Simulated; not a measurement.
# Sr2Sn4Ag4Sb4Pb2Se4, r2SCAN: a self-consistent calculation at fixed positions

Program: an electronic-structure code (development build), plane waves with its own PAW datasets. The cell is a stack of two films. It was generated, and needn't be a real material.

## Input

Lengths are in Å, energies in eV and positions fractional. Keys for the starting density, mixing and convergence are left out.

```yaml
crystal:
  lattice:
    - [6.29789, -0.035599, 0.095963]
    - [-1.487309, -3.982861, 0.129296]
    - [0.317734, -0.776178, 20.329418]
  atoms:
    - { symbol: Sr, position: [0.339375, 0.4376, 0.113833] }
    - { symbol: Sr, position: [0.605849, 0.5876, 0.338244] }
    - { symbol: Sn, position: [0.671524, 0.098324, 0.201663] }
    - { symbol: Sn, position: [0.946289, 0.243697, 0.425961] }
    - { symbol: Sn, position: [0.990715, 0.764354, 0.027975] }
    - { symbol: Sn, position: [0.249483, 0.89682, 0.25287] }
    - { symbol: Ag, position: [0.746524, 0.145311, 0.056755] }
    - { symbol: Ag, position: [0.020659, 0.28004, 0.289915] }
    - { symbol: Ag, position: [0.894322, 0.709991, 0.17057] }
    - { symbol: Ag, position: [0.167786, 0.864576, 0.402421] }
    - { symbol: Sb, position: [0.845109, 0.642327, 0.646453] }
    - { symbol: Sb, position: [0.374194, 0.905129, 0.81957] }
    - { symbol: Sb, position: [0.340169, 0.375029, 0.532252] }
    - { symbol: Sb, position: [0.856528, 0.123558, 0.938691] }
    - { symbol: Pb, position: [0.886788, 0.153699, 0.727149] }
    - { symbol: Pb, position: [0.343782, 0.372345, 0.740328] }
    - { symbol: Se, position: [0.30767, 0.840755, 0.615328] }
    - { symbol: Se, position: [0.915039, 0.675801, 0.856164] }
    - { symbol: Se, position: [0.898242, 0.164807, 0.526807] }
    - { symbol: Se, position: [0.319115, 0.368415, 0.93983] }
kpoints:
  mp_grid: { grid: [3, 5, 1], shift: [0.5, 0.5, 0.5] }
magnetization:
  spin_polarized: false
scf:
  occupations: { method: cold, width: 0.1831 }
  lower_state_search: "off"
hamiltonian:
  pseudopotentials: { kind: paw }
  xc: r2scan
basis:
  ecutwfc: 500
```

## Result

- Free energy: -133426.1794 eV per cell, -6671.3090 eV per atom (its zero depends on the PAW datasets)
- Energy extrapolated to zero smearing: -133426.1750 eV per cell
- Valence electrons: 304
- k-points at the start of the run: 8
- Spin: not polarised

Electrons near each atom are the smooth valence density's integral over a sphere (radii in Å: Sr 1.40, Sn 1.40, Ag 1.40, Sb 1.40, Pb 1.40, Se 1.40). The spheres may overlap, only waves up to 11 Å⁻¹ are summed, and the values aren't ionic charges.

| Atom | Electrons |
|---|---|
| Sr 1 | 8.01 |
| Sr 2 | 8.02 |
| Sn 3 | 12.52 |
| Sn 4 | 12.95 |
| Sn 5 | 12.42 |
| Sn 6 | 12.50 |
| Ag 7 | 18.33 |
| Ag 8 | 18.25 |
| Ag 9 | 18.27 |
| Ag 10 | 18.22 |
| Sb 11 | 13.16 |
| Sb 12 | 13.15 |
| Sb 13 | 12.97 |
| Sb 14 | 13.20 |
| Pb 15 | 12.23 |
| Pb 16 | 12.28 |
| Se 17 | 15.01 |
| Se 18 | 15.02 |
| Se 19 | 15.54 |
| Se 20 | 14.88 |

Long-wave Fourier components of the smooth valence density, as its integral over the cell times exp(-iG·r), in electrons:

| h k l | d, Å | Re | Im |
|---|---|---|---|
| 0 0 1 | 20.278 | 4.72 | -9.87 |
| 0 0 2 | 10.139 | -3.87 | -1.83 |
| 0 0 3 | 6.759 | 0.26 | 12.7 |
| 1 0 0 | 5.905 | 59.6 | -0.02 |
| 1 0 1 | 5.756 | 5.47 | 10.2 |
| 1 0 -1 | 5.588 | -16.3 | 48.1 |
| 1 0 2 | 5.231 | 34.1 | 18.1 |
| 0 0 4 | 5.069 | 3.06 | 2.77 |
| 1 0 -2 | 4.984 | -16.5 | -8.02 |
| 1 0 3 | 4.575 | 17.2 | -6.74 |
| 1 0 -3 | 4.330 | -2.17 | -1.07 |
| 0 0 5 | 4.056 | 9.13 | -3.95 |
| 1 -1 0 | 4.008 | -7.87 | 7.86 |
| 0 1 0 | 3.982 | 19.2 | -13.2 |

This state isn't known to be the ground state.
